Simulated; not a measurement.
# KMgSeF2, PBE: a self-consistent calculation at fixed positions

Program: an electronic-structure code (development build), plane waves with its own PAW datasets. The cell is a crystal's, with a point defect. It was generated, and needn't be a real material.

## Input

Lengths are in Å, energies in eV and positions fractional. Keys for the starting density, mixing and convergence are left out.

```yaml
crystal:
  lattice:
    - [4.251748, 0.022512, -0.091747]
    - [0.022512, 4.109295, 0.024914]
    - [-0.091747, 0.024914, 4.237775]
  atoms:
    - { symbol: K, position: [0.492358, 0.481115, 0.521908] }
    - { symbol: Mg, position: [0.999879, 0.951171, 0.978802] }
    - { symbol: Se, position: [0.529745, 0.984148, 0.983378] }
    - { symbol: F, position: [0.014881, 0.534897, 0.974201] }
    - { symbol: F, position: [0.004625, 0.060321, 0.546254] }
kpoints:
  mp_grid: { grid: [4, 5, 4], shift: [0.0, 0.5, 0.0] }
magnetization:
  spin_polarized: false
scf:
  occupations: { method: gaussian, width: 0.2593 }
  lower_state_search: "off"
hamiltonian:
  pseudopotentials: { kind: paw }
  xc: pbe
basis:
  ecutwfc: 420
```

## Result

- Free energy: -10548.6251 eV per cell, -2109.7250 eV per atom (its zero depends on the PAW datasets)
- Energy extrapolated to zero smearing: -10548.5520 eV per cell
- Valence electrons: 49
- k-points at the start of the run: 42
- Spin: not polarised

Electrons near each atom are the smooth valence density's integral over a sphere (radii in Å: K 1.40, Mg 1.40, Se 1.40, F 0.96). The spheres may overlap, only waves up to 11 Å⁻¹ are summed, and the values aren't ionic charges.

| Atom | Electrons |
|---|---|
| K 1 | 7.95 |
| Mg 2 | 10.97 |
| Se 3 | 15.35 |
| F 4 | 6.76 |
| F 5 | 6.71 |

Long-wave Fourier components of the smooth valence density, as its integral over the cell times exp(-iG·r), in electrons:

| h k l | d, Å | Re | Im |
|---|---|---|---|
| 1 0 0 | 4.249 | 1.32 | 1.36 |
| 0 0 1 | 4.235 | 14.8 | 6.16 |
| 0 1 0 | 4.109 | 13.9 | 2.00 |
| 1 0 -1 | 3.066 | 1.57 | 0.31 |
| 1 1 0 | 2.970 | 0.65 | 3.46 |
| 0 1 1 | 2.967 | 12.3 | 8.91 |
| 1 -1 0 | 2.937 | 0.98 | 1.78 |
| 1 0 1 | 2.936 | 1.42 | 3.53 |
| 0 1 -1 | 2.931 | 12.1 | 4.96 |
| 1 -1 -1 | 2.458 | -15.7 | -2.20 |
| 1 1 -1 | 2.457 | -15.9 | 4.53 |
| 1 1 1 | 2.408 | -15.8 | 6.33 |
| 1 -1 1 | 2.371 | -15.8 | -0.25 |
| 2 0 0 | 2.124 | 25.2 | -3.70 |

This state isn't known to be the ground state.
